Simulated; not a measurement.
# BrCl4, r2SCAN: a self-consistent calculation at fixed positions

Program: an electronic-structure code (development build), plane waves with its own PAW datasets. The system is an isolated atom, molecule or cluster in a periodic box.

## Input

Lengths are in Å, energies in eV and positions fractional. Keys for the starting density, mixing and convergence are left out.

```yaml
crystal:
  lattice:
    - [12.024329, 0.0, 0.0]
    - [0.0, 11.963691, 0.0]
    - [0.0, 0.0, 11.275636]
  atoms:
    - { symbol: Br, position: [0.498226598, 0.489329389, 0.491034199] }
    - { symbol: Cl, position: [0.645679388, 0.502995976, 0.377847202] }
    - { symbol: Cl, position: [0.533565191, 0.356116478, 0.622152798] }
    - { symbol: Cl, position: [0.354320612, 0.439555031, 0.385155579] }
    - { symbol: Cl, position: [0.464002022, 0.643883522, 0.580925266] }
kpoints:
  mp_grid: { grid: [1, 1, 1], shift: [0.0, 0.0, 0.0] }
magnetization:
  spin_polarized: false
scf:
  occupations: { method: fermi_dirac }
  lower_state_search: "off"
hamiltonian:
  pseudopotentials: { kind: paw }
  xc: r2scan
basis:
  ecutwfc: 500
```

## Result

- Free energy: -7123.3248 eV per cell, -1424.6650 eV per atom (its zero depends on the PAW datasets)
- Energy extrapolated to zero smearing: -7123.2029 eV per cell
- Valence electrons: 35
- k-points at the start of the run: 1
- Spin: not polarised

Electrons near each atom are the smooth valence density's integral over a sphere (radii in Å: Br 1.40, Cl 1.28). The spheres may overlap, only waves up to 11 Å⁻¹ are summed, and the values aren't ionic charges.

| Atom | Electrons |
|---|---|
| Br 1 | 6.46 |
| Cl 2 | 6.20 |
| Cl 3 | 6.19 |
| Cl 4 | 6.20 |
| Cl 5 | 6.21 |

Long-wave Fourier components of the smooth valence density, as its integral over the cell times exp(-iG·r), in electrons:

| h k l | d, Å | Re | Im |
|---|---|---|---|
| 1 0 0 | 12.024 | -27.7 | -0.15 |
| 0 1 0 | 11.964 | -27.7 | -2.85 |
| 0 0 1 | 11.276 | -26.8 | -1.51 |
| 1 1 0 | 8.481 | 21.5 | 1.59 |
| 1 -1 0 | 8.481 | 21.1 | -2.08 |
| 1 0 1 | 8.225 | 21.5 | -1.25 |
| 1 0 -1 | 8.225 | 21.6 | 2.24 |
| 0 1 1 | 8.206 | 20.8 | 5.35 |
| 0 1 -1 | 8.206 | 21.7 | -2.65 |
| 1 1 1 | 6.778 | -17.3 | 0.83 |
| 1 1 -1 | 6.778 | -16.5 | -2.43 |
| 1 -1 1 | 6.778 | -16.5 | -2.71 |
| 1 -1 -1 | 6.778 | -16.3 | 3.84 |
| 2 0 0 | 6.012 | 12.9 | 0.26 |

This state isn't known to be the ground state.
